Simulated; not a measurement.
# Sn3NiSr, PBE: a self-consistent calculation at fixed positions

Program: an electronic-structure code (development build), plane waves with its own PAW datasets. The cell matches entry 1523462 of the Crystallography Open Database, at 1.044 times its volume per atom.

## Input

Lengths are in Å, energies in eV and positions fractional. Keys for the starting density, mixing and convergence are left out.

```yaml
crystal:
  lattice:
    - [0.0, 4.808062, 0.0]
    - [4.808062, 0.0, 0.0]
    - [2.404031, 2.404031, -5.518113]
  atoms:
    - { symbol: Sn, position: [0.75, 0.25, 0.5] }
    - { symbol: Sn, position: [0.25, 0.75, 0.5] }
    - { symbol: Sn, position: [0.429, 0.429, 0.142] }
    - { symbol: Ni, position: [0.659, 0.659, 0.682] }
    - { symbol: Sr, position: [0.0, 0.0, 0.0] }
kpoints:
  mp_grid: { grid: [4, 4, 3], shift: [0.5, 0.5, 0.0] }
magnetization:
  spin_polarized: false
scf:
  occupations: { method: fermi_dirac }
  lower_state_search: "off"
hamiltonian:
  pseudopotentials: { kind: paw }
  xc: pbe
basis:
  ecutwfc: 420
```

## Result

- Free energy: -27458.7025 eV per cell, -5491.7405 eV per atom (its zero depends on the PAW datasets)
- Energy extrapolated to zero smearing: -27458.6737 eV per cell
- Valence electrons: 70
- k-points at the start of the run: 16
- Spin: not polarised

Electrons near each atom are the smooth valence density's integral over a sphere (radii in Å: Sn 1.40, Ni 1.38, Sr 1.40). The spheres may overlap, only waves up to 11 Å⁻¹ are summed, and the values aren't ionic charges.

| Atom | Electrons |
|---|---|
| Sn 1 | 12.26 |
| Sn 2 | 12.26 |
| Sn 3 | 12.30 |
| Ni 4 | 17.67 |
| Sr 5 | 8.02 |

Long-wave Fourier components of the smooth valence density, as its integral over the cell times exp(-iG·r), in electrons:

| h k l | d, Å | Re | Im |
|---|---|---|---|
| 0 0 1 | 5.518 | -15.2 | 5.95 |
| 0 1 0 | 4.408 | -11.5 | 8.70 |
| 0 1 1 | 4.408 | -11.5 | -8.70 |
| 1 0 0 | 4.408 | -11.5 | 8.70 |
| 1 0 1 | 4.408 | -11.5 | -8.70 |
| 1 1 1 | 3.400 | 10.6 | 0.00 |
| 1 -1 0 | 3.400 | 10.6 | 0.00 |
| 0 1 2 | 2.922 | 15.9 | 5.83 |
| 0 1 -1 | 2.922 | 15.9 | -5.83 |
| 1 0 2 | 2.922 | 15.9 | 5.83 |
| 1 0 -1 | 2.922 | 15.9 | -5.83 |
| 1 1 0 | 2.894 | 19.5 | -6.02 |
| 1 1 2 | 2.894 | 19.5 | 6.02 |
| 1 -1 1 | 2.894 | 19.5 | 6.02 |

This state isn't known to be the ground state.
